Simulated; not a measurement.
# S6P2Rb2, a composed functional: a self-consistent calculation at fixed positions

Program: an electronic-structure code (development build), plane waves with its own PAW datasets. The cell is a known structure type with other elements put in, then strained and with its atoms displaced. It was generated, and needn't be a real material.

## Input

Lengths are in Å, energies in eV and positions fractional. Keys for the starting density, mixing and convergence are left out.

```yaml
crystal:
  lattice:
    - [-0.005874, 7.212795, 0.017437]
    - [4.138615, -3.598368, 4.690983]
    - [4.120692, 3.591608, -4.680386]
  atoms:
    - { symbol: S, position: [0.493317, 0.296814, 0.306282] }
    - { symbol: S, position: [0.489851, 0.692874, 0.695785] }
    - { symbol: P, position: [0.335309, 0.331893, 0.661161] }
    - { symbol: P, position: [0.658246, 0.657037, 0.338531] }
    - { symbol: Rb, position: [0.000672, 0.733668, 0.729027] }
    - { symbol: Rb, position: [0.008048, 0.270359, 0.262287] }
    - { symbol: S, position: [0.46412, 0.215899, 0.782516] }
    - { symbol: S, position: [0.97849, 0.221665, 0.770725] }
    - { symbol: S, position: [0.532675, 0.784383, 0.225969] }
    - { symbol: S, position: [0.006445, 0.771816, 0.235194] }
kpoints:
  mp_grid: { grid: [3, 3, 3], shift: [0.5, 0.0, 0.0] }
magnetization:
  spin_polarized: false
scf:
  occupations: { method: cold, width: 0.1614 }
  lower_state_search: "off"
hamiltonian:
  pseudopotentials: { kind: paw }
  xc:
    exchange: { pbe: { weight: 1.0, kappa: 1.105, mu: 0.19 } }
    correlation: pbe
basis:
  ecutwfc: 420
```

## Result

- Free energy: -13402.0679 eV per cell, -1340.2068 eV per atom (its zero depends on the PAW datasets)
- Energy extrapolated to zero smearing: -13402.0679 eV per cell
- Valence electrons: 64
- k-points at the start of the run: 14
- Spin: not polarised

Electrons near each atom are the smooth valence density's integral over a sphere (radii in Å: S 1.32, P 1.39, Rb 1.40). The spheres may overlap, only waves up to 11 Å⁻¹ are summed, and the values aren't ionic charges.

| Atom | Electrons |
|---|---|
| S 1 | 5.35 |
| S 2 | 5.34 |
| P 3 | 5.09 |
| P 4 | 5.16 |
| Rb 5 | 7.45 |
| Rb 6 | 7.46 |
| S 7 | 5.31 |
| S 8 | 5.35 |
| S 9 | 5.32 |
| S 10 | 5.41 |

Long-wave Fourier components of the smooth valence density, as the integral over the cell of the density times exp(-iG·r), in electrons:

| h k l | d, Å | Re | Im |
|---|---|---|---|
| 0 1 0 | 6.209 | -5.06 | -0.18 |
| 0 0 1 | 6.193 | -5.97 | -0.08 |
| 1 0 0 | 5.733 | 0.82 | -0.59 |
| 1 -1 1 | 5.706 | 0.71 | -0.13 |
| 1 -1 0 | 5.437 | 9.41 | 0.04 |
| 1 0 1 | 5.428 | 9.21 | 0.31 |
| 0 1 -1 | 4.694 | 1.75 | -0.80 |
| 0 1 1 | 4.130 | 3.86 | -0.32 |
| 2 -1 1 | 3.606 | 7.16 | -0.05 |
| 1 1 0 | 3.560 | -2.38 | 0.22 |
| 1 0 -1 | 3.557 | -1.86 | 0.12 |
| 1 -2 1 | 3.550 | -0.76 | 0.02 |
| 1 -1 2 | 3.541 | -0.30 | -0.06 |
| 1 1 1 | 3.351 | -6.36 | 0.77 |

This state isn't known to be the ground state.
